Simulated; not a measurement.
# C4La2B4, PBE: a self-consistent calculation at fixed positions

Program: an electronic-structure code (development build), plane waves with its own PAW datasets. The cell is strained, with displaced atoms. It was generated, and needn't be a real material.

## Input

Lengths are in Å, energies in eV and positions fractional. Keys for the starting density, mixing and convergence are left out.

```yaml
crystal:
  lattice:
    - [3.791466, 0.000738, 0.000857]
    - [0.000738, 3.752573, -0.032442]
    - [0.001778, -0.067261, 7.808395]
  atoms:
    - { symbol: C, position: [0.196958, 0.521688, 0.25204] }
    - { symbol: C, position: [0.5098, 0.799078, 0.750534] }
    - { symbol: C, position: [0.82713, 0.506474, 0.250893] }
    - { symbol: C, position: [0.537824, 0.135638, 0.74891] }
    - { symbol: La, position: [0.031086, 0.001616, 0.009317] }
    - { symbol: La, position: [0.972816, 0.033971, 0.501723] }
    - { symbol: B, position: [0.497054, 0.242327, 0.255908] }
    - { symbol: B, position: [0.184475, 0.481909, 0.750911] }
    - { symbol: B, position: [0.491986, 0.780194, 0.260649] }
    - { symbol: B, position: [0.735562, 0.499189, 0.756389] }
kpoints:
  mp_grid: { grid: [5, 5, 3], shift: [0.5, 0.0, 0.0] }
magnetization:
  spin_polarized: false
scf:
  occupations: { method: fermi_dirac, width: 0.0297 }
  lower_state_search: "off"
hamiltonian:
  pseudopotentials: { kind: paw }
  xc: pbe
basis:
  ecutwfc: 420
```

## Result

- Free energy: -14128.6210 eV per cell, -1412.8621 eV per atom (its zero depends on the PAW datasets)
- Energy extrapolated to zero smearing: -14128.6167 eV per cell
- Valence electrons: 50
- k-points at the start of the run: 38
- Spin: not polarised

Electrons near each atom are the smooth valence density's integral over a sphere (radii in Å: C 1.06, La 1.40, B 1.15). The spheres may overlap, only waves up to 11 Å⁻¹ are summed, and the values aren't ionic charges.

| Atom | Electrons |
|---|---|
| C 1 | 4.65 |
| C 2 | 4.83 |
| C 3 | 4.46 |
| C 4 | 4.63 |
| La 5 | 8.36 |
| La 6 | 8.39 |
| B 7 | 3.69 |
| B 8 | 3.19 |
| B 9 | 3.75 |
| B 10 | 3.99 |

Long-wave Fourier components of the smooth valence density, as its integral over the cell times exp(-iG·r), in electrons:

| h k l | d, Å | Re | Im |
|---|---|---|---|
| 0 0 1 | 7.808 | -0.26 | -0.45 |
| 0 0 2 | 3.904 | -7.75 | -0.17 |
| 1 0 0 | 3.792 | 4.58 | 0.60 |
| 0 1 0 | 3.752 | 4.83 | -0.43 |
| 1 0 1 | 3.411 | -1.18 | -5.25 |
| 1 0 -1 | 3.410 | 1.45 | 1.84 |
| 0 1 -1 | 3.405 | -0.10 | -2.77 |
| 0 1 1 | 3.359 | 0.13 | 4.65 |
| 0 1 -2 | 2.729 | 11.1 | -0.78 |
| 1 0 2 | 2.720 | 11.1 | -1.31 |
| 1 0 -2 | 2.719 | 11.3 | 0.02 |
| 0 1 2 | 2.682 | 10.5 | -1.98 |
| 1 1 0 | 2.667 | 2.23 | -0.84 |
| 1 -1 0 | 2.666 | 1.28 | 1.31 |

This state isn't known to be the ground state.
